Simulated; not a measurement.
# Cl12Ru4, r2SCAN: a self-consistent calculation at fixed positions

Program: an electronic-structure code (development build), plane waves with its own PAW datasets. The cell is a known structure type with other elements put in, then strained and with its atoms displaced. It was generated, and needn't be a real material.

## Input

Lengths are in Å, energies in eV and positions fractional. Keys for the starting density, mixing and convergence are left out.

```yaml
crystal:
  lattice:
    - [-3.57273, 4.981041, 0.100747]
    - [3.555491, 0.201604, 10.60672]
    - [3.613646, 5.010028, 0.075579]
  atoms:
    - { symbol: Cl, position: [0.2763, 0.082802, 0.399362] }
    - { symbol: Cl, position: [0.79804, 0.085599, 0.98825] }
    - { symbol: Cl, position: [0.964701, 0.417862, 0.807933] }
    - { symbol: Cl, position: [0.453607, 0.423233, 0.30179] }
    - { symbol: Cl, position: [0.719996, 0.936721, 0.548439] }
    - { symbol: Cl, position: [0.208589, 0.940218, 0.025855] }
    - { symbol: Cl, position: [0.988178, 0.583463, 0.215069] }
    - { symbol: Cl, position: [0.589886, 0.562603, 0.703891] }
    - { symbol: Ru, position: [0.003385, 0.084042, 0.190711] }
    - { symbol: Ru, position: [0.230843, 0.410625, 0.023392] }
    - { symbol: Ru, position: [0.925193, 0.919153, 0.804353] }
    - { symbol: Ru, position: [0.793226, 0.578779, 0.982823] }
    - { symbol: Cl, position: [0.380466, 0.248409, 0.90258] }
    - { symbol: Cl, position: [0.904526, 0.252283, 0.335405] }
    - { symbol: Cl, position: [0.674899, 0.751868, 0.085336] }
    - { symbol: Cl, position: [0.166041, 0.77001, 0.603196] }
kpoints:
  mp_grid: { grid: [3, 2, 3], shift: [0.5, 0.0, 0.0] }
magnetization:
  spin_polarized: false
scf:
  occupations: { method: gaussian, width: 0.2453 }
  lower_state_search: "off"
hamiltonian:
  pseudopotentials: { kind: paw }
  xc: r2scan
basis:
  ecutwfc: 500
```

## Result

- Free energy: -36573.3155 eV per cell, -2285.8322 eV per atom (its zero depends on the PAW datasets)
- Energy extrapolated to zero smearing: -36573.0096 eV per cell
- Valence electrons: 148
- k-points at the start of the run: 10
- Spin: not polarised

Electrons near each atom are the smooth valence density's integral over a sphere (radii in Å: Cl 1.28, Ru 1.40). The spheres may overlap, only waves up to 11 Å⁻¹ are summed, and the values aren't ionic charges.

| Atom | Electrons |
|---|---|
| Cl 1 | 6.20 |
| Cl 2 | 6.47 |
| Cl 3 | 6.21 |
| Cl 4 | 6.16 |
| Cl 5 | 6.25 |
| Cl 6 | 6.21 |
| Cl 7 | 6.31 |
| Cl 8 | 6.20 |
| Ru 9 | 15.40 |
| Ru 10 | 14.85 |
| Ru 11 | 14.94 |
| Ru 12 | 15.08 |
| Cl 13 | 6.21 |
| Cl 14 | 6.26 |
| Cl 15 | 6.35 |
| Cl 16 | 6.10 |

Long-wave Fourier components of the smooth valence density, as the integral over the cell of the density times exp(-iG·r), in electrons:

| h k l | d, Å | Re | Im |
|---|---|---|---|
| 0 1 0 | 10.614 | 1.25 | -3.33 |
| 0 1 1 | 5.667 | -31.5 | -4.08 |
| 1 0 0 | 5.642 | 33.8 | 7.68 |
| 0 0 1 | 5.624 | 39.2 | -3.81 |
| 1 -1 0 | 5.567 | 37.2 | 1.02 |
| 0 2 0 | 5.307 | 30.4 | 0.89 |
| 1 0 1 | 4.993 | 4.54 | 0.34 |
| 1 1 1 | 4.581 | -27.8 | -0.08 |
| 1 1 0 | 4.550 | -0.38 | 1.40 |
| 0 2 1 | 4.545 | -6.91 | -0.03 |
| 0 1 -1 | 4.479 | 3.09 | -2.16 |
| 1 -1 1 | 4.458 | 25.4 | -0.34 |
| 1 -2 0 | 4.433 | -5.52 | 9.36 |
| 1 2 1 | 3.702 | 0.28 | -5.64 |

This state isn't known to be the ground state.
